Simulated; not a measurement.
# Hg2Si4, a composed functional: a self-consistent calculation at fixed positions

Program: an electronic-structure code (development build), plane waves with its own PAW datasets. The cell is a known structure type with other elements put in, then strained and with its atoms displaced. It was generated, and needn't be a real material.

## Input

Lengths are in Å, energies in eV and positions fractional. Keys for the starting density, mixing and convergence are left out.

```yaml
crystal:
  lattice:
    - [1.910028, 3.268384, 0.030766]
    - [-1.82748, 3.220725, 0.005981]
    - [0.063912, 0.054707, 9.695705]
  atoms:
    - { symbol: Hg, position: [0.241413, 0.408739, 0.242887] }
    - { symbol: Hg, position: [0.658394, 0.654785, 0.744023] }
    - { symbol: Si, position: [0.323238, 0.317436, 0.560796] }
    - { symbol: Si, position: [0.62674, 0.68651, 0.027745] }
    - { symbol: Si, position: [0.33603, 0.295514, 0.955648] }
    - { symbol: Si, position: [0.655852, 0.698264, 0.442739] }
kpoints:
  mp_grid: { grid: [6, 6, 2], shift: [0.5, 0.0, 0.0] }
magnetization:
  spin_polarized: false
scf:
  occupations: { method: fermi_dirac }
  lower_state_search: "off"
hamiltonian:
  pseudopotentials: { kind: paw }
  xc: { exchange: { rpw86: 0.42, rpbe: 0.58 }, correlation: pbe }
basis:
  ecutwfc: 420
```

## Result

- Free energy: -30278.9937 eV per cell, -5046.4989 eV per atom (its zero depends on the PAW datasets)
- Energy extrapolated to zero smearing: -30278.9569 eV per cell
- Valence electrons: 56
- k-points at the start of the run: 36
- Spin: not polarised

Electrons near each atom are the smooth valence density's integral over a sphere (radii in Å: Hg 1.40, Si 1.40). The spheres may overlap, only waves up to 11 Å⁻¹ are summed, and the values aren't ionic charges.

| Atom | Electrons |
|---|---|
| Hg 1 | 18.61 |
| Hg 2 | 18.66 |
| Si 3 | 3.40 |
| Si 4 | 3.68 |
| Si 5 | 3.68 |
| Si 6 | 3.37 |

Long-wave Fourier components of the smooth valence density, as its integral over the cell times exp(-iG·r), in electrons:

| h k l | d, Å | Re | Im |
|---|---|---|---|
| 0 0 1 | 9.695 | 0.40 | 0.43 |
| 0 0 2 | 4.847 | -24.7 | -2.32 |
| 1 0 0 | 3.274 | -9.58 | -2.42 |
| 1 1 0 | 3.244 | -16.0 | -1.76 |
| 0 0 3 | 3.232 | 0.53 | 0.33 |
| 0 1 0 | 3.203 | -20.3 | 3.72 |
| 1 0 1 | 3.118 | -22.6 | -8.77 |
| 1 1 1 | 3.086 | 21.0 | 3.09 |
| 1 0 -1 | 3.086 | 22.3 | 6.59 |
| 1 1 -1 | 3.066 | -21.0 | -1.70 |
| 0 1 -1 | 3.046 | 15.9 | -4.21 |
| 0 1 1 | 3.036 | -16.3 | 2.69 |
| 1 0 2 | 2.735 | 3.41 | 2.08 |
| 1 1 2 | 2.710 | 9.86 | 1.86 |

This state isn't known to be the ground state.
